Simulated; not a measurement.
# Cu4IYb, r2SCAN50: a self-consistent calculation at fixed positions

Program: an electronic-structure code (development build), plane waves with its own PAW datasets. The cell is a known structure type with other elements put in, then strained and with its atoms displaced. It was generated, and needn't be a real material.

## Input

Lengths are in Å, energies in eV and positions fractional. Keys for the starting density, mixing and convergence are left out.

```yaml
crystal:
  lattice:
    - [-0.048065, 3.654163, 3.499672]
    - [3.719734, -0.044449, 3.496056]
    - [3.848796, 3.779609, -0.173511]
  atoms:
    - { symbol: Cu, position: [0.370851, 0.37969, 0.394749] }
    - { symbol: Cu, position: [0.895825, 0.383562, 0.381885] }
    - { symbol: Cu, position: [0.381638, 0.351303, 0.929752] }
    - { symbol: Cu, position: [0.36072, 0.89388, 0.367154] }
    - { symbol: I, position: [0.997257, 0.984201, 0.005129] }
    - { symbol: Yb, position: [0.752955, 0.718164, 0.758926] }
kpoints:
  mp_grid: { grid: [3, 3, 2], shift: [0, 0, 0] }
magnetization:
  spin_polarized: false
scf:
  occupations: { method: fermi_dirac }
hamiltonian:
  pseudopotentials: { kind: paw }
  xc: r2scan50
basis:
  ecutwfc: 500
```

## Result

The hybrid ran on the mesh above. Its free energy and density were then corrected to a 4×4×4 mesh, by adding the change that an r2SCAN run showed between the two meshes.

- Free energy: -47831.1140 eV per cell, -7971.8523 eV per atom (its zero depends on the PAW datasets)
- Valence electrons: 117
- k-points at the start of the run: 10
- Spin: not polarised

Electrons near each atom are the smooth valence density's integral over a sphere (radii in Å: Cu 1.40, I 1.40, Yb 1.40). The spheres may overlap, only waves up to 11 Å⁻¹ are summed, and the values aren't ionic charges.

| Atom | Electrons |
|---|---|
| Cu 1 | 18.62 |
| Cu 2 | 18.63 |
| Cu 3 | 18.59 |
| Cu 4 | 18.60 |
| I 5 | 15.19 |
| Yb 6 | 22.19 |

Long-wave Fourier components of the smooth valence density, as its integral over the cell times exp(-iG·r), in electrons:

| h k l | d, Å | Re | Im |
|---|---|---|---|
| 0 0 1 | 4.447 | -7.55 | -7.61 |
| 1 0 0 | 4.249 | -7.96 | -6.25 |
| 0 1 0 | 4.247 | -12.4 | -5.25 |
| 1 1 1 | 4.172 | -4.14 | 8.39 |
| 0 1 1 | 3.804 | -6.67 | -1.79 |
| 1 0 1 | 3.736 | -16.0 | 2.40 |
| 1 1 0 | 3.579 | -11.3 | -1.79 |
| 1 1 2 | 2.692 | 26.8 | 9.87 |
| 1 0 -1 | 2.670 | 25.1 | 0.77 |
| 0 1 -1 | 2.645 | 25.7 | 2.02 |
| 1 -1 0 | 2.639 | 24.0 | -7.69 |
| 1 2 1 | 2.547 | 22.4 | 4.84 |
| 2 1 1 | 2.527 | 23.8 | 6.31 |
| 0 1 2 | 2.332 | 17.2 | -38.2 |

This state isn't known to be the ground state.
